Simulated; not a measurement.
# OP2Ni2, a composed functional: a self-consistent calculation at fixed positions

Program: an electronic-structure code (development build), plane waves with its own PAW datasets. The cell is a known structure type with other elements put in, at an estimated volume. It was generated, and needn't be a real material.

## Input

Lengths are in Å, energies in eV and positions fractional. Keys for the starting density, mixing and convergence are left out.

```yaml
crystal:
  lattice:
    - [0.0, 3.48298193, 0.0]
    - [3.48298193, 0.0, 0.0]
    - [1.74149097, 1.74149097, -5.63428605]
  atoms:
    - { symbol: O, position: [0.0, 0.0, 0.0] }
    - { symbol: P, position: [0.357, 0.357, 0.286] }
    - { symbol: P, position: [0.643, 0.643, 0.714] }
    - { symbol: Ni, position: [0.75, 0.25, 0.5], spin: 2.0 }
    - { symbol: Ni, position: [0.25, 0.75, 0.5], spin: 2.0 }
kpoints:
  mp_grid: { grid: [5, 5, 3], shift: [0, 0, 0] }
magnetization:
  spin_polarized: true
scf:
  occupations: { method: methfessel_paxton, width: 0.0482 }
hamiltonian:
  pseudopotentials: { kind: paw }
  xc:
    exchange: pbe
    correlation: pbe
    exx: { coeff: 0.367, omega: 0.258 }
basis:
  ecutwfc: 420
```

## Result

- Free energy: -13748.3275 eV per cell, -2749.6655 eV per atom (its zero depends on the PAW datasets)
- Energy extrapolated to zero smearing: -13748.3275 eV per cell
- Valence electrons: 52
- k-points at the start of the run: 24
- Spin: collinear
- Total spin moment of the cell: about -0.5 μB

Electrons near each atom are the smooth valence density's integral over a sphere (radii in Å: O 0.95, P 1.39, Ni 1.38). The spheres may overlap, only waves up to 11 Å⁻¹ are summed, and the values aren't ionic charges. The spin moments are the program's own, from other spheres that don't overlap.

| Atom | Electrons | Spin moment, μB |
|---|---|---|
| O 1 | 5.18 | -1.55 |
| P 2 | 5.08 | 0.00 |
| P 3 | 5.08 | 0.00 |
| Ni 4 | 18.75 | 0.53 |
| Ni 5 | 18.75 | 0.53 |

Long-wave Fourier components of the smooth valence density, as its integral over the cell times exp(-iG·r), in electrons:

| h k l | d, Å | Re | Im |
|---|---|---|---|
| 0 0 1 | 5.634 | -29.1 | 0.00 |
| 0 1 0 | 3.328 | 2.07 | 0.00 |
| 0 1 1 | 3.328 | 2.07 | 0.00 |
| 1 0 0 | 3.328 | 2.07 | 0.00 |
| 1 0 1 | 3.328 | 2.07 | 0.00 |
| 0 0 2 | 2.817 | 27.8 | 0.00 |
| 0 1 -1 | 2.554 | 5.79 | 0.00 |
| 1 0 -1 | 2.554 | 5.78 | 0.00 |
| 0 1 2 | 2.554 | 5.76 | 0.00 |
| 1 0 2 | 2.554 | 5.77 | 0.00 |
| 1 -1 0 | 2.463 | -18.7 | 0.00 |
| 1 1 1 | 2.463 | -18.7 | 0.00 |
| 1 -1 1 | 2.257 | 26.1 | 0.00 |
| 1 -1 -1 | 2.257 | 26.1 | 0.00 |

This state isn't known to be the ground state.
